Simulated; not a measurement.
# Sn3Mn3Pd6, a composed functional: a self-consistent calculation at fixed positions

Program: an electronic-structure code (development build), plane waves with its own PAW datasets. The cell is a slab in vacuum. It was generated, and needn't be a real material.

## Input

Lengths are in Å, energies in eV and positions fractional. Keys for the starting density, mixing and convergence are left out.

```yaml
crystal:
  lattice:
    - [4.513974, 0.0, 0.0]
    - [-0.008527, -4.679245, 0.0]
    - [0.0, 0.0, 25.7129132]
  atoms:
    - { symbol: Sn, position: [0.691812, 0.322575, 0.3305732] }
    - { symbol: Sn, position: [0.096323, 0.936246, 0.45982125] }
    - { symbol: Sn, position: [0.649396, 0.477452, 0.59141673] }
    - { symbol: Mn, position: [0.136335, 0.850537, 0.34419624] }
    - { symbol: Mn, position: [0.635047, 0.380671, 0.47215461] }
    - { symbol: Mn, position: [0.193044, 0.822574, 0.59349097] }
    - { symbol: Pd, position: [0.640991, 0.915178, 0.40545206] }
    - { symbol: Pd, position: [0.162993, 0.402828, 0.53737833] }
    - { symbol: Pd, position: [0.704936, 0.907579, 0.6694268] }
    - { symbol: Pd, position: [0.148208, 0.323053, 0.40662344] }
    - { symbol: Pd, position: [0.691339, 0.86599, 0.53391556] }
    - { symbol: Pd, position: [0.137538, 0.345815, 0.6555975] }
kpoints:
  mp_grid: { grid: [4, 4, 1], shift: [0.5, 0.0, 0.0] }
magnetization:
  spin_polarized: false
scf:
  occupations: { method: gaussian, width: 0.0584 }
  lower_state_search: "off"
hamiltonian:
  pseudopotentials: { kind: paw }
  xc: { exchange: r2scan, correlation: pbe }
efield:
  axis: 3
  dipole_correction: true
  amplitude: 0.1
basis:
  ecutwfc: 500
```

## Result

- Free energy: -71725.2013 eV per cell, -5977.1001 eV per atom (its zero depends on the PAW datasets)
- Energy extrapolated to zero smearing: -71725.1945 eV per cell
- Valence electrons: 195
- k-points at the start of the run: 8
- Spin: not polarised

Electrons near each atom are the smooth valence density's integral over a sphere (radii in Å: Sn 1.40, Mn 1.40, Pd 1.40). The spheres may overlap, only waves up to 11 Å⁻¹ are summed, and the values aren't ionic charges.

| Atom | Electrons |
|---|---|
| Sn 1 | 12.08 |
| Sn 2 | 12.51 |
| Sn 3 | 12.46 |
| Mn 4 | 13.95 |
| Mn 5 | 14.11 |
| Mn 6 | 14.26 |
| Pd 7 | 17.40 |
| Pd 8 | 17.39 |
| Pd 9 | 17.03 |
| Pd 10 | 17.50 |
| Pd 11 | 17.48 |
| Pd 12 | 17.10 |

Long-wave Fourier components of the smooth valence density, as its integral over the cell times exp(-iG·r), in electrons:

| h k l | d, Å | Re | Im |
|---|---|---|---|
| 0 0 1 | 25.713 | -150 | 3.72 |
| 0 0 2 | 12.857 | 53.2 | -3.17 |
| 0 0 3 | 8.571 | 23.5 | -1.00 |
| 0 0 4 | 6.428 | -37.6 | 3.29 |
| 0 0 5 | 5.143 | 8.52 | 0.93 |
| 0 1 0 | 4.679 | 6.16 | -1.46 |
| 0 1 1 | 4.604 | -8.80 | -5.53 |
| 0 1 -1 | 4.604 | 4.21 | 6.42 |
| 1 0 0 | 4.514 | 10.2 | 4.52 |
| 1 0 1 | 4.446 | -6.89 | -1.65 |
| 1 0 -1 | 4.446 | -6.29 | -1.97 |
| 0 1 2 | 4.397 | 4.79 | 14.3 |
| 0 1 -2 | 4.397 | -15.7 | -12.3 |
| 0 0 6 | 4.285 | 14.5 | -9.93 |

A later search on this cell and these settings reached a state 2.8 meV per atom lower, so the state above isn't the ground state.
